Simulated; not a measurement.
# Ni2F4, a composed functional: a self-consistent calculation at fixed positions

Program: an electronic-structure code (development build), plane waves with its own PAW datasets. The cell is strained, with displaced atoms. It was generated, and needn't be a real material.

## Input

Lengths are in Å, energies in eV and positions fractional. Keys for the starting density, mixing and convergence are left out.

```yaml
crystal:
  lattice:
    - [4.61731, 0.015952, 0.038409]
    - [0.015952, 4.622031, 0.030871]
    - [0.025467, 0.020469, 3.138736]
  atoms:
    - { symbol: Ni, position: [0.002934, 0.980376, 0.043128], spin: 2.0 }
    - { symbol: Ni, position: [0.47488, 0.503107, 0.478602], spin: -2.0 }
    - { symbol: F, position: [0.295451, 0.284697, 0.989638], spin: 0.0 }
    - { symbol: F, position: [0.176974, 0.778929, 0.512373], spin: 0.0 }
    - { symbol: F, position: [0.695626, 0.67184, 0.986736], spin: 0.0 }
    - { symbol: F, position: [0.814788, 0.234517, 0.492358], spin: 0.0 }
kpoints:
  mp_grid: { grid: [4, 4, 6], shift: [0, 0, 0] }
magnetization:
  spin_polarized: true
scf:
  occupations: { method: gaussian, width: 0.2836 }
hamiltonian:
  pseudopotentials: { kind: paw }
  xc:
    exchange: pbe
    correlation: pbe
    exx: { coeff: 0.489, omega: 0.16 }
basis:
  ecutwfc: 420
```

## Result

- Free energy: -14911.0263 eV per cell, -2485.1710 eV per atom (its zero depends on the PAW datasets)
- Energy extrapolated to zero smearing: -14911.0263 eV per cell
- Valence electrons: 64
- k-points at the start of the run: 52
- Spin: collinear
- Total spin moment of the cell: about 0.0 μB

Electrons near each atom are the smooth valence density's integral over a sphere (radii in Å: Ni 1.38, F 0.96). The spheres may overlap, only waves up to 11 Å⁻¹ are summed, and the values aren't ionic charges. The spin moments are the program's own, from other spheres that don't overlap.

| Atom | Electrons | Spin moment, μB |
|---|---|---|
| Ni 1 | 17.41 | 1.79 |
| Ni 2 | 17.61 | -1.78 |
| F 3 | 6.82 | -0.02 |
| F 4 | 6.86 | 0.02 |
| F 5 | 6.82 | -0.03 |
| F 6 | 6.81 | 0.02 |

Long-wave Fourier components of the smooth valence density, as its integral over the cell times exp(-iG·r), in electrons:

| h k l | d, Å | Re | Im |
|---|---|---|---|
| 0 1 0 | 4.622 | -2.78 | 1.46 |
| 1 0 0 | 4.617 | 1.61 | -2.63 |
| 1 1 0 | 3.277 | 29.6 | 1.68 |
| 1 -1 0 | 3.255 | 29.1 | -1.40 |
| 0 0 1 | 3.138 | -0.39 | -4.49 |
| 1 0 1 | 2.615 | 17.1 | -0.34 |
| 0 1 1 | 2.612 | 19.3 | -1.05 |
| 0 1 -1 | 2.581 | 19.6 | 2.68 |
| 1 0 -1 | 2.576 | 16.7 | 3.36 |
| 0 2 0 | 2.311 | 7.37 | 1.26 |
| 2 0 0 | 2.308 | 9.31 | 2.46 |
| 1 1 1 | 2.291 | -15.7 | -6.51 |
| 1 -1 1 | 2.262 | 16.6 | -8.07 |
| 1 -1 -1 | 2.257 | 16.1 | -0.05 |

This state isn't known to be the ground state.
